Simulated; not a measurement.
# Pb2Bi2Cl2O4, RPBE: a self-consistent calculation at fixed positions

Program: an electronic-structure code (development build), plane waves with its own PAW datasets. The cell matches entry 9012425 of the Crystallography Open Database, at 1.032 times its volume per atom.

## Input

Lengths are in Å, energies in eV and positions fractional. Keys for the starting density, mixing and convergence are left out.

```yaml
crystal:
  lattice:
    - [-5.686718, 0.0, 0.0]
    - [0.0, -5.634166, 0.0]
    - [2.843359, 0.0, 6.278432]
  atoms:
    - { symbol: Pb, position: [0.385, 0.75, 0.77] }
    - { symbol: Pb, position: [0.615, 0.25, 0.23] }
    - { symbol: Bi, position: [0.09, 0.75, 0.18] }
    - { symbol: Bi, position: [0.91, 0.25, 0.82] }
    - { symbol: Cl, position: [0.75, 0.75, 0.5] }
    - { symbol: Cl, position: [0.25, 0.25, 0.5] }
    - { symbol: O, position: [0.75, 0.0, 0.0] }
    - { symbol: O, position: [0.25, 0.5, 0.0] }
    - { symbol: O, position: [0.25, 0.0, 0.0] }
    - { symbol: O, position: [0.75, 0.5, 0.0] }
kpoints:
  mp_grid: { grid: [4, 3, 3], shift: [0.0, 0.5, 0.0] }
magnetization:
  spin_polarized: false
scf:
  occupations: { method: fermi_dirac, width: 0.0154 }
  lower_state_search: "off"
hamiltonian:
  pseudopotentials: { kind: paw }
  xc: rpbe
basis:
  ecutwfc: 420
```

## Result

- Free energy: -53113.2949 eV per cell, -5311.3295 eV per atom (its zero depends on the PAW datasets)
- Energy extrapolated to zero smearing: -53113.2949 eV per cell
- Valence electrons: 96
- k-points at the start of the run: 14
- Spin: not polarised

Electrons near each atom are the smooth valence density's integral over a sphere (radii in Å: Pb 1.40, Bi 1.40, Cl 1.28, O 0.95). The spheres may overlap, only waves up to 11 Å⁻¹ are summed, and the values aren't ionic charges.

| Atom | Electrons |
|---|---|
| Pb 1 | 11.83 |
| Pb 2 | 11.83 |
| Bi 3 | 12.64 |
| Bi 4 | 12.64 |
| Cl 5 | 6.21 |
| Cl 6 | 6.21 |
| O 7 | 5.61 |
| O 8 | 5.61 |
| O 9 | 5.61 |
| O 10 | 5.61 |

Long-wave Fourier components of the smooth valence density, as its integral over the cell times exp(-iG·r), in electrons:

| h k l | d, Å | Re | Im |
|---|---|---|---|
| 0 0 1 | 6.278 | 24.1 | 0.00 |
| 1 0 0 | 5.180 | 3.16 | 0.00 |
| 1 0 -1 | 5.180 | 3.16 | 0.00 |
| 0 1 1 | 4.193 | -0.71 | 0.00 |
| 0 1 -1 | 4.193 | 0.71 | 0.00 |
| 1 1 0 | 3.813 | 13.2 | 0.00 |
| 1 1 -1 | 3.813 | -13.2 | 0.00 |
| 1 -1 0 | 3.813 | -13.2 | 0.00 |
| 1 -1 -1 | 3.813 | 13.2 | 0.00 |
| 1 0 1 | 3.371 | 7.15 | 0.00 |
| 1 0 -2 | 3.371 | 7.15 | 0.00 |
| 0 0 2 | 3.139 | 0.52 | 0.00 |
| 1 1 1 | 2.893 | 33.5 | 0.00 |
| 1 1 -2 | 2.893 | -33.5 | 0.00 |

This state isn't known to be the ground state.
